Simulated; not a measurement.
# Eu2O2I2, PBE: a self-consistent calculation at fixed positions

Program: an electronic-structure code (development build), plane waves with its own PAW datasets. The cell matches entry 1534199 of the Crystallography Open Database, at 0.999 times its volume per atom.

## Input

Lengths are in Å, energies in eV and positions fractional. Keys for the starting density, mixing and convergence are left out.

```yaml
crystal:
  lattice:
    - [3.992151, 0.0, 0.0]
    - [0.0, 3.992151, 0.0]
    - [0.0, 0.0, 9.184046]
  atoms:
    - { symbol: Eu, position: [0.0, 0.5, 0.12] }
    - { symbol: Eu, position: [0.5, 0.0, 0.88] }
    - { symbol: O, position: [0.0, 0.0, 0.0] }
    - { symbol: O, position: [0.5, 0.5, 0.0] }
    - { symbol: I, position: [0.0, 0.5, 0.675] }
    - { symbol: I, position: [0.5, 0.0, 0.325] }
kpoints:
  mp_grid: { grid: [5, 5, 2], shift: [0.0, 0.0, 0.5] }
magnetization:
  spin_polarized: false
scf:
  occupations: { method: fermi_dirac }
  lower_state_search: "off"
hamiltonian:
  pseudopotentials: { kind: paw }
  xc: pbe
basis:
  ecutwfc: 420
```

## Result

- Free energy: -33690.6376 eV per cell, -5615.1063 eV per atom (its zero depends on the PAW datasets)
- Energy extrapolated to zero smearing: -33689.8808 eV per cell
- Valence electrons: 80
- k-points at the start of the run: 6
- Spin: not polarised

Electrons near each atom are the smooth valence density's integral over a sphere (radii in Å: Eu 1.40, O 0.95, I 1.40). The spheres may overlap, only waves up to 11 Å⁻¹ are summed, and the values aren't ionic charges.

| Atom | Electrons |
|---|---|
| Eu 1 | 14.84 |
| Eu 2 | 14.84 |
| O 3 | 5.70 |
| O 4 | 5.70 |
| I 5 | 15.12 |
| I 6 | 15.12 |

Long-wave Fourier components of the smooth valence density, as its integral over the cell times exp(-iG·r), in electrons:

| h k l | d, Å | Re | Im |
|---|---|---|---|
| 0 0 1 | 9.184 | 20.1 | 0.00 |
| 0 0 2 | 4.592 | -3.23 | 0.00 |
| 0 1 1 | 3.661 | 0.00 | -5.75 |
| 0 1 -1 | 3.661 | 0.00 | 5.75 |
| 1 0 1 | 3.661 | 0.00 | 5.75 |
| 1 0 -1 | 3.661 | 0.00 | -5.75 |
| 0 0 3 | 3.061 | 16.9 | 0.00 |
| 0 1 2 | 3.013 | 0.00 | 35.7 |
| 0 1 -2 | 3.013 | 0.00 | -35.7 |
| 1 0 2 | 3.013 | 0.00 | -35.7 |
| 1 0 -2 | 3.013 | 0.00 | 35.7 |
| 1 1 0 | 2.823 | -28.5 | 0.00 |
| 1 -1 0 | 2.823 | -28.5 | 0.00 |
| 1 1 1 | 2.698 | 4.05 | 0.00 |

This state isn't known to be the ground state.
